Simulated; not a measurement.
# NiSn, a composed functional: a self-consistent calculation at fixed positions

Program: an electronic-structure code (development build), plane waves with its own PAW datasets. The cell is a known structure type with other elements put in, then strained and with its atoms displaced. It was generated, and needn't be a real material.

## Input

Lengths are in Å, energies in eV and positions fractional. Keys for the starting density, mixing and convergence are left out.

```yaml
crystal:
  lattice:
    - [3.088031, 0.001823, 0.015958]
    - [0.001823, 3.105817, -0.000371]
    - [0.015958, -0.000371, 3.133057]
  atoms:
    - { symbol: Ni, position: [0.390975, 0.468735, 0.538757] }
    - { symbol: Sn, position: [0.018174, 0.999923, 0.906568] }
kpoints:
  mp_grid: { grid: [6, 6, 6], shift: [0.0, 0.0, 0.5] }
magnetization:
  spin_polarized: false
scf:
  occupations: { method: gaussian, width: 0.0735 }
  lower_state_search: "off"
hamiltonian:
  pseudopotentials: { kind: paw }
  xc: { exchange: { pbe: 0.8, slater: 0.2 }, correlation: pbe }
basis:
  ecutwfc: 420
```

## Result

- Free energy: -11803.2818 eV per cell, -5901.6409 eV per atom (its zero depends on the PAW datasets)
- Energy extrapolated to zero smearing: -11803.2803 eV per cell
- Valence electrons: 32
- k-points at the start of the run: 108
- Spin: not polarised

Electrons near each atom are the smooth valence density's integral over a sphere (radii in Å: Ni 1.38, Sn 1.40). The spheres may overlap, only waves up to 11 Å⁻¹ are summed, and the values aren't ionic charges.

| Atom | Electrons |
|---|---|
| Ni 1 | 18.14 |
| Sn 2 | 12.70 |

Long-wave Fourier components of the smooth valence density, as its integral over the cell times exp(-iG·r), in electrons:

| h k l | d, Å | Re | Im |
|---|---|---|---|
| 0 0 1 | 3.133 | -6.49 | 8.11 |
| 0 1 0 | 3.106 | -5.23 | -2.73 |
| 1 0 0 | 3.088 | -2.39 | -9.77 |
| 1 0 1 | 2.211 | 15.5 | 7.55 |
| 0 1 -1 | 2.206 | 15.1 | 1.61 |
| 0 1 1 | 2.205 | 16.2 | 2.71 |
| 1 1 0 | 2.191 | 12.9 | 8.06 |
| 1 -1 0 | 2.188 | 15.7 | 4.64 |
| 1 0 -1 | 2.188 | 11.1 | 5.30 |
| 1 1 1 | 1.802 | -3.69 | -3.65 |
| 1 -1 1 | 1.800 | -5.28 | -0.28 |
| 1 1 -1 | 1.790 | -0.66 | -11.4 |
| 1 -1 -1 | 1.788 | -3.65 | -9.21 |
| 0 0 2 | 1.567 | 8.65 | -0.59 |

This state isn't known to be the ground state.
